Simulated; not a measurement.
# Sr2Ag3S2O2, r2SCAN: a self-consistent calculation at fixed positions

Program: an electronic-structure code (development build), plane waves with its own PAW datasets. The cell is a known structure type with other elements put in, then strained and with its atoms displaced. It was generated, and needn't be a real material.

## Input

Lengths are in Å, energies in eV and positions fractional. Keys for the starting density, mixing and convergence are left out.

```yaml
crystal:
  lattice:
    - [-0.069671, 4.140609, 0.040801]
    - [3.969217, -0.069671, -0.083455]
    - [2.143695, 1.940662, -9.370332]
  atoms:
    - { symbol: Sr, position: [0.574242, 0.579231, 0.809409] }
    - { symbol: Sr, position: [0.373556, 0.426586, 0.187418] }
    - { symbol: Ag, position: [0.01795, 0.024099, 0.99334] }
    - { symbol: S, position: [0.185979, 0.149551, 0.659006] }
    - { symbol: S, position: [0.853631, 0.831461, 0.331455] }
    - { symbol: Ag, position: [0.261278, 0.728469, 0.500572] }
    - { symbol: Ag, position: [0.739631, 0.220661, 0.506612] }
    - { symbol: O, position: [0.030419, 0.493231, 0.999484] }
    - { symbol: O, position: [0.4883, 0.012677, 0.009936] }
kpoints:
  mp_grid: { grid: [5, 5, 2], shift: [0.5, 0.5, 0.0] }
magnetization:
  spin_polarized: false
scf:
  occupations: { method: fermi_dirac }
  lower_state_search: "off"
hamiltonian:
  pseudopotentials: { kind: paw }
  xc: r2scan
basis:
  ecutwfc: 500
```

## Result

- Free energy: -32876.4906 eV per cell, -3652.9434 eV per atom (its zero depends on the PAW datasets)
- Energy extrapolated to zero smearing: -32876.4710 eV per cell
- Valence electrons: 101
- k-points at the start of the run: 26
- Spin: not polarised

Electrons near each atom are the smooth valence density's integral over a sphere (radii in Å: Sr 1.40, Ag 1.40, S 1.32, O 0.95). The spheres may overlap, only waves up to 11 Å⁻¹ are summed, and the values aren't ionic charges.

| Atom | Electrons |
|---|---|
| Sr 1 | 8.04 |
| Sr 2 | 8.07 |
| Ag 3 | 18.66 |
| S 4 | 5.53 |
| S 5 | 5.44 |
| Ag 6 | 18.28 |
| Ag 7 | 18.26 |
| O 8 | 5.76 |
| O 9 | 5.70 |

Long-wave Fourier components of the smooth valence density, as its integral over the cell times exp(-iG·r), in electrons:

| h k l | d, Å | Re | Im |
|---|---|---|---|
| 0 0 1 | 9.342 | -5.33 | 1.09 |
| 0 0 2 | 4.671 | 44.2 | -1.21 |
| 1 0 0 | 4.056 | 6.72 | -5.21 |
| 1 0 1 | 4.024 | 9.64 | -4.31 |
| 0 1 1 | 3.912 | 8.55 | -2.22 |
| 0 1 0 | 3.846 | 8.58 | -2.25 |
| 1 0 -1 | 3.477 | 12.0 | -2.30 |
| 1 0 2 | 3.417 | 8.04 | -0.16 |
| 0 1 2 | 3.409 | 10.1 | -2.94 |
| 0 1 -1 | 3.284 | 6.78 | -3.30 |
| 0 0 3 | 3.114 | -7.06 | 2.85 |
| 1 -1 0 | 2.913 | -7.20 | 5.52 |
| 1 1 1 | 2.816 | -7.65 | -3.78 |
| 1 -1 -1 | 2.816 | 26.8 | -2.42 |

This state isn't known to be the ground state.
